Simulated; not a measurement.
# N8Br8Sr16S, r2SCAN: a self-consistent calculation at fixed positions

Program: an electronic-structure code (development build), plane waves with its own PAW datasets. The cell is a crystal's, with a point defect. It was generated, and needn't be a real material.

## Input

Lengths are in Å, energies in eV and positions fractional. Keys for the starting density, mixing and convergence are left out.

```yaml
crystal:
  lattice:
    - [5.805524, 1.051457, 7.013585]
    - [-4.167882, 4.670187, 7.187894]
    - [-1.940133, -10.698722, 0.203267]
  atoms:
    - { symbol: "N", position: [0.19237, 0.30466, 0.940173] }
    - { symbol: "N", position: [0.687406, 0.816669, 0.443678] }
    - { symbol: "N", position: [0.435167, 0.071934, 0.189375] }
    - { symbol: "N", position: [0.935971, 0.562277, 0.686244] }
    - { symbol: "N", position: [0.057226, 0.445456, 0.305969] }
    - { symbol: "N", position: [0.562103, 0.942968, 0.815379] }
    - { symbol: "N", position: [0.313629, 0.188165, 0.560055] }
    - { symbol: "N", position: [0.809212, 0.692733, 0.066516] }
    - { symbol: Br, position: [0.001503, 0.005977, 0.000977] }
    - { symbol: Br, position: [0.519126, 0.492686, 0.49826] }
    - { symbol: Br, position: [0.252087, 0.739987, 0.250291] }
    - { symbol: Br, position: [0.743234, 0.248061, 0.751195] }
    - { symbol: Br, position: [0.37395, 0.624044, 0.875443] }
    - { symbol: Br, position: [0.876319, 0.120057, 0.368117] }
    - { symbol: Br, position: [0.122179, 0.87945, 0.632714] }
    - { symbol: Br, position: [0.63011, 0.371097, 0.122931] }
    - { symbol: Sr, position: [0.314568, 0.358812, 0.195786] }
    - { symbol: Sr, position: [0.818577, 0.881006, 0.70521] }
    - { symbol: Sr, position: [0.064134, 0.619122, 0.950219] }
    - { symbol: Sr, position: [0.567101, 0.116548, 0.459101] }
    - { symbol: Sr, position: [0.196367, 0.498915, 0.570174] }
    - { symbol: Sr, position: [0.696224, 0.007504, 0.086687] }
    - { symbol: Sr, position: [0.435558, 0.258282, 0.829925] }
    - { symbol: Sr, position: [0.948305, 0.755777, 0.331795] }
    - { symbol: Sr, position: [0.056632, 0.243643, 0.67092] }
    - { symbol: Sr, position: [0.555806, 0.747705, 0.178462] }
    - { symbol: Sr, position: [0.316948, 0.990447, 0.914144] }
    - { symbol: Sr, position: [0.810032, 0.501583, 0.429294] }
    - { symbol: Sr, position: [0.435315, 0.874685, 0.550118] }
    - { symbol: Sr, position: [0.938982, 0.379702, 0.05545] }
    - { symbol: Sr, position: [0.184734, 0.123663, 0.299632] }
    - { symbol: Sr, position: [0.677303, 0.629028, 0.798378] }
    - { symbol: S, position: [0.047699, 0.887954, 0.233452] }
kpoints:
  mp_grid: { grid: [2, 2, 2], shift: [0.5, 0.0, 0.0] }
magnetization:
  spin_polarized: false
scf:
  occupations: { method: cold, width: 0.1822 }
  lower_state_search: "off"
hamiltonian:
  pseudopotentials: { kind: paw }
  xc: r2scan
basis:
  ecutwfc: 500
```

## Result

- Free energy: -83249.1584 eV per cell, -2522.7018 eV per atom (its zero depends on the PAW datasets)
- Energy extrapolated to zero smearing: -83249.1584 eV per cell
- Valence electrons: 262
- k-points at the start of the run: 4
- Spin: not polarised

Electrons near each atom are the smooth valence density's integral over a sphere (radii in Å: N 1.02, Br 1.40, Sr 1.40, S 1.32). The spheres may overlap, only waves up to 11 Å⁻¹ are summed, and the values aren't ionic charges.

| Atom | Electrons |
|---|---|
| N 1 | 4.65 |
| N 2 | 4.65 |
| N 3 | 4.64 |
| N 4 | 4.62 |
| N 5 | 4.65 |
| N 6 | 4.65 |
| N 7 | 4.65 |
| N 8 | 4.62 |
| Br 9 | 6.19 |
| Br 10 | 6.18 |
| Br 11 | 6.64 |
| Br 12 | 6.18 |
| Br 13 | 6.18 |
| Br 14 | 6.30 |
| Br 15 | 6.19 |
| Br 16 | 6.17 |
| Sr 17 | 8.12 |
| Sr 18 | 8.07 |
| Sr 19 | 8.07 |
| Sr 20 | 8.10 |
| Sr 21 | 8.05 |
| Sr 22 | 8.07 |
| Sr 23 | 8.08 |
| Sr 24 | 8.25 |
| Sr 25 | 8.05 |
| Sr 26 | 8.06 |
| Sr 27 | 8.09 |
| Sr 28 | 8.08 |
| Sr 29 | 8.08 |
| Sr 30 | 8.09 |
| Sr 31 | 8.13 |
| Sr 32 | 8.06 |
| S 33 | 6.11 |

Long-wave Fourier components of the smooth valence density, as its integral over the cell times exp(-iG·r), in electrons:

| h k l | d, Å | Re | Im |
|---|---|---|---|
| 0 0 1 | 9.979 | 0.14 | -5.63 |
| 1 0 0 | 8.533 | 4.87 | -1.35 |
| 0 1 0 | 8.361 | 5.58 | 2.26 |
| 0 1 -1 | 7.883 | -3.02 | 2.47 |
| 1 1 -1 | 7.196 | -1.86 | 4.44 |
| 1 1 0 | 7.159 | -35.3 | 2.60 |
| 1 0 -1 | 6.774 | 1.77 | 5.01 |
| 1 0 1 | 6.231 | -0.71 | -7.74 |
| 0 1 1 | 5.538 | 1.48 | -3.88 |
| 1 -1 0 | 5.229 | 3.25 | -4.16 |
| 0 1 -2 | 5.132 | -3.77 | -3.00 |
| 1 1 -2 | 5.051 | -5.96 | -1.20 |
| 1 1 1 | 5.013 | 3.01 | -2.23 |
| 0 0 2 | 4.989 | -5.05 | -1.87 |

This state isn't known to be the ground state.
